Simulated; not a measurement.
# Au4Pb2P4, r2SCAN: a self-consistent calculation at fixed positions

Program: an electronic-structure code (development build), plane waves with its own PAW datasets. The cell is a slab in vacuum. It was generated, and needn't be a real material.

## Input

Lengths are in Å, energies in eV and positions fractional. Keys for the starting density, mixing and convergence are left out.

```yaml
crystal:
  lattice:
    - [5.927034, 0.0, 0.0]
    - [0.890239, 3.106546, 0.0]
    - [0.0, 0.0, 26.18034817]
  atoms:
    - { symbol: Au, position: [0.4226, 0.7255, 0.44890825] }
    - { symbol: Au, position: [0.493703, 0.224663, 0.67532899] }
    - { symbol: Au, position: [0.999877, 0.958069, 0.5535864] }
    - { symbol: Au, position: [0.980343, 0.0023, 0.33755749] }
    - { symbol: Pb, position: [0.9277, 0.492939, 0.45449202] }
    - { symbol: Pb, position: [0.024469, 0.441631, 0.66017913] }
    - { symbol: P, position: [0.394556, 0.779389, 0.53259951] }
    - { symbol: P, position: [0.639052, 0.131217, 0.32467101] }
    - { symbol: P, position: [0.574659, 0.221856, 0.57427074] }
    - { symbol: P, position: [0.379655, 0.821358, 0.34832618] }
kpoints:
  mp_grid: { grid: [3, 6, 1], shift: [0.5, 0.5, 0.0] }
magnetization:
  spin_polarized: false
scf:
  occupations: { method: fermi_dirac, width: 0.0106 }
  lower_state_search: "off"
hamiltonian:
  pseudopotentials: { kind: paw }
  xc: r2scan
efield:
  axis: 3
  dipole_correction: true
  amplitude: -0.025
basis:
  ecutwfc: 500
```

## Result

- Free energy: -79530.0565 eV per cell, -7953.0057 eV per atom (its zero depends on the PAW datasets)
- Energy extrapolated to zero smearing: -79530.0561 eV per cell
- Valence electrons: 124
- k-points at the start of the run: 9
- Spin: not polarised

Electrons near each atom are the smooth valence density's integral over a sphere (radii in Å: Au 1.40, Pb 1.40, P 1.39). The spheres may overlap, only waves up to 11 Å⁻¹ are summed, and the values aren't ionic charges.

| Atom | Electrons |
|---|---|
| Au 1 | 18.00 |
| Au 2 | 17.74 |
| Au 3 | 17.97 |
| Au 4 | 18.29 |
| Pb 5 | 11.95 |
| Pb 6 | 11.94 |
| P 7 | 5.26 |
| P 8 | 5.47 |
| P 9 | 4.75 |
| P 10 | 4.80 |

Long-wave Fourier components of the smooth valence density, as its integral over the cell times exp(-iG·r), in electrons:

| h k l | d, Å | Re | Im |
|---|---|---|---|
| 0 0 1 | 26.180 | -89.1 | 3.63 |
| 0 0 2 | 13.090 | 18.3 | -1.20 |
| 0 0 3 | 8.727 | 24.3 | -5.57 |
| 0 0 4 | 6.545 | -11.9 | 9.35 |
| 1 0 0 | 5.698 | 11.7 | -3.33 |
| 1 0 1 | 5.567 | -7.09 | -6.15 |
| 1 0 -1 | 5.567 | -13.1 | 13.2 |
| 0 0 5 | 5.236 | -22.3 | -6.42 |
| 1 0 2 | 5.224 | 3.54 | -0.02 |
| 1 0 -2 | 5.224 | 6.45 | -7.08 |
| 1 0 3 | 4.771 | -1.67 | 18.3 |
| 1 0 -3 | 4.771 | 5.44 | -13.3 |
| 0 0 6 | 4.363 | 29.1 | 1.25 |
| 1 0 4 | 4.298 | 1.08 | -30.7 |

This state isn't known to be the ground state.
